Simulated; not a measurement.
# SrO6B2Ge, LDA: a self-consistent calculation at fixed positions

Program: an electronic-structure code (development build), plane waves with its own PAW datasets. The cell is a known structure type with other elements put in, then strained and with its atoms displaced. It was generated, and needn't be a real material.

## Input

Lengths are in Å, energies in eV and positions fractional. Keys for the starting density, mixing and convergence are left out.

```yaml
crystal:
  lattice:
    - [2.434661, 4.194347, -0.017339]
    - [-2.350365, 4.145679, -0.012473]
    - [-2.383969, 1.346197, 5.412407]
  atoms:
    - { symbol: Sr, position: [0.005254, 0.991102, 0.002167] }
    - { symbol: O, position: [0.464931, 0.207161, 0.7396] }
    - { symbol: O, position: [0.323069, 0.730318, 0.737462] }
    - { symbol: O, position: [0.955211, 0.586491, 0.737126] }
    - { symbol: O, position: [0.529579, 0.791897, 0.259329] }
    - { symbol: O, position: [0.664264, 0.286988, 0.261156] }
    - { symbol: O, position: [0.029222, 0.430401, 0.260933] }
    - { symbol: B, position: [0.258966, 0.474253, 0.786369] }
    - { symbol: B, position: [0.742634, 0.523123, 0.2094] }
    - { symbol: Ge, position: [0.496621, 0.00189, 0.493461] }
kpoints:
  mp_grid: { grid: [5, 5, 4], shift: [0.5, 0.5, 0.0] }
magnetization:
  spin_polarized: false
scf:
  occupations: { method: fermi_dirac }
  lower_state_search: "off"
hamiltonian:
  pseudopotentials: { kind: paw }
  xc: lda
basis:
  ecutwfc: 420
```

## Result

- Free energy: -11295.4508 eV per cell, -1129.5451 eV per atom (its zero depends on the PAW datasets)
- Energy extrapolated to zero smearing: -11295.4505 eV per cell
- Valence electrons: 66
- k-points at the start of the run: 51
- Spin: not polarised

Electrons near each atom are the smooth valence density's integral over a sphere (radii in Å: Sr 1.40, O 0.95, B 1.15, Ge 1.40). The spheres may overlap, only waves up to 11 Å⁻¹ are summed, and the values aren't ionic charges.

| Atom | Electrons |
|---|---|
| Sr 1 | 8.13 |
| O 2 | 5.91 |
| O 3 | 5.88 |
| O 4 | 5.94 |
| O 5 | 5.90 |
| O 6 | 5.93 |
| O 7 | 6.00 |
| B 8 | 6.36 |
| B 9 | 6.72 |
| Ge 10 | 13.09 |

Long-wave Fourier components of the smooth valence density, as its integral over the cell times exp(-iG·r), in electrons:

| h k l | d, Å | Re | Im |
|---|---|---|---|
| 0 0 1 | 5.415 | -5.76 | -0.57 |
| 1 0 0 | 4.049 | -9.75 | -0.30 |
| 1 1 0 | 4.045 | -9.76 | -0.17 |
| 0 1 1 | 3.986 | -9.22 | 0.70 |
| 1 0 -1 | 3.729 | 4.90 | -0.52 |
| 1 1 1 | 3.698 | 5.07 | 0.29 |
| 0 1 0 | 3.673 | 5.14 | 0.75 |
| 1 1 -1 | 2.920 | 23.5 | 0.02 |
| 1 0 1 | 2.907 | 23.6 | 0.64 |
| 0 1 2 | 2.887 | 23.5 | 0.37 |
| 0 0 2 | 2.707 | -14.0 | 0.33 |
| 1 0 -2 | 2.573 | -0.63 | 0.47 |
| 1 1 2 | 2.554 | -0.77 | -0.59 |
| 0 1 -1 | 2.552 | -1.01 | -0.01 |

This state isn't known to be the ground state.
